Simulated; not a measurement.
# ScPt3, PBEsol with spin-orbit coupling: a self-consistent calculation at fixed positions

Program: an electronic-structure code (development build), plane waves with its own PAW datasets. The cell is strained, with displaced atoms. It was generated, and needn't be a real material.

## Input

Lengths are in Å, energies in eV and positions fractional. Keys for the starting density, mixing and convergence are left out.

```yaml
crystal:
  lattice:
    - [4.050567, -0.004479, -0.009028]
    - [-0.004479, 4.058224, 0.016986]
    - [-0.009028, 0.016986, 4.063465]
  atoms:
    - { symbol: Sc, position: [0.957941, 0.032757, 0.011971] }
    - { symbol: Pt, position: [0.931699, 0.553054, 0.486927] }
    - { symbol: Pt, position: [0.530338, 0.004299, 0.458822] }
    - { symbol: Pt, position: [0.436092, 0.473389, 0.063698] }
kpoints:
  mp_grid: { grid: [5, 5, 5], shift: [0.5, 0.5, 0.0] }
magnetization:
  noncollinear: true
  spin_orbit: true
scf:
  occupations: { method: fermi_dirac }
hamiltonian:
  pseudopotentials: { kind: paw_fr }
  xc: pbesol
basis:
  ecutwfc: 420
```

## Result

- Free energy: -39367.1826 eV per cell, -9841.7957 eV per atom (its zero depends on the PAW datasets)
- Energy extrapolated to zero smearing: -39367.1324 eV per cell
- Valence electrons: 65
- k-points at the start of the run: 63
- Spin: spinor wavefunctions, with every site's spin moment under 0.01 μB

Electrons near each atom are the smooth valence density's integral over a sphere (radii in Å: Sc 1.40, Pt 1.40). The spheres may overlap, only waves up to 11 Å⁻¹ are summed, and the values aren't ionic charges.

| Atom | Electrons |
|---|---|
| Sc 1 | 9.84 |
| Pt 2 | 17.11 |
| Pt 3 | 17.20 |
| Pt 4 | 17.10 |

Long-wave Fourier components of the smooth valence density, as its integral over the cell times exp(-iG·r), in electrons:

| h k l | d, Å | Re | Im |
|---|---|---|---|
| 0 0 1 | 4.063 | -6.22 | -10.4 |
| 0 1 0 | 4.058 | -4.88 | 0.18 |
| 1 0 0 | 4.051 | -5.81 | 4.95 |
| 0 1 1 | 2.883 | -4.34 | -4.35 |
| 1 0 -1 | 2.875 | -1.93 | -13.5 |
| 1 -1 0 | 2.870 | -2.23 | -0.29 |
| 1 1 0 | 2.864 | -5.66 | 7.25 |
| 1 0 1 | 2.862 | -3.09 | -3.27 |
| 0 1 -1 | 2.859 | -3.18 | -7.59 |
| 1 -1 -1 | 2.354 | 24.6 | 9.18 |
| 1 1 1 | 2.344 | 29.0 | 3.06 |
| 1 1 -1 | 2.338 | 24.7 | 3.71 |
| 1 -1 1 | 2.334 | 25.9 | 7.35 |
| 0 0 2 | 2.032 | 20.6 | -1.04 |

This state isn't known to be the ground state.
